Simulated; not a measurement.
# As2Cu2Ba2, a composed functional: a self-consistent calculation at fixed positions

Program: an electronic-structure code (development build), plane waves with its own PAW datasets. The cell is a known structure type with other elements put in, at an estimated volume. It was generated, and needn't be a real material.

## Input

Lengths are in Å, energies in eV and positions fractional. Keys for the starting density, mixing and convergence are left out.

```yaml
crystal:
  lattice:
    - [4.418222, 0.0, 0.0]
    - [-2.209111, 3.826297, 0.0]
    - [0.0, 0.0, 8.520378]
  atoms:
    - { symbol: As, position: [0.3333, 0.6667, 0.25] }
    - { symbol: As, position: [0.6666, 0.3333, 0.75] }
    - { symbol: Cu, position: [0.3333, 0.6667, 0.75], spin: 1.0 }
    - { symbol: Cu, position: [0.6666, 0.3333, 0.25], spin: 1.0 }
    - { symbol: Ba, position: [0.0, 0.0, 0.0] }
    - { symbol: Ba, position: [0.0, 0.0, 0.5] }
kpoints:
  mp_grid: { grid: [3, 3, 1], shift: [0, 0, 0] }
magnetization:
  spin_polarized: true
scf:
  occupations: { method: fermi_dirac }
hamiltonian:
  pseudopotentials: { kind: paw }
  xc: { preset: r2scan0, exx: 0.317 }
basis:
  ecutwfc: 500
```

## Result

The hybrid ran on the mesh above. Its free energy and density were then corrected to a 5×5×2 mesh, by adding the change that an r2SCAN run showed between the two meshes.

- Free energy: -34919.3539 eV per cell, -5819.8923 eV per atom (its zero depends on the PAW datasets)
- Valence electrons: 88
- k-points at the start of the run: 4
- Spin: collinear, with every site's spin moment under 0.01 μB

Electrons near each atom are the smooth valence density's integral over a sphere (radii in Å: As 1.40, Cu 1.40, Ba 1.40). The spheres may overlap, only waves up to 11 Å⁻¹ are summed, and the values aren't ionic charges.

| Atom | Electrons |
|---|---|
| As 1 | 14.23 |
| As 2 | 14.23 |
| Cu 3 | 18.54 |
| Cu 4 | 18.54 |
| Ba 5 | 7.41 |
| Ba 6 | 7.41 |

Long-wave Fourier components of the smooth valence density, as its integral over the cell times exp(-iG·r), in electrons:

| h k l | d, Å | Re | Im |
|---|---|---|---|
| 0 0 2 | 4.260 | -46.4 | 0.00 |
| 0 1 0 | 3.826 | -17.9 | 0.00 |
| 1 0 0 | 3.826 | -17.9 | -0.01 |
| 1 -1 0 | 3.826 | -17.9 | -0.01 |
| 0 1 1 | 3.490 | -7.64 | 0.00 |
| 0 1 -1 | 3.490 | 7.64 | 0.00 |
| 1 0 1 | 3.490 | 7.63 | 0.00 |
| 1 0 -1 | 3.490 | -7.63 | 0.00 |
| 1 -1 1 | 3.490 | -7.63 | 0.00 |
| 1 -1 -1 | 3.490 | 7.63 | 0.00 |
| 0 1 2 | 2.847 | 30.2 | 0.00 |
| 0 1 -2 | 2.847 | 30.2 | 0.00 |
| 1 0 2 | 2.847 | 30.2 | 0.01 |
| 1 0 -2 | 2.847 | 30.2 | 0.01 |

This state isn't known to be the ground state.
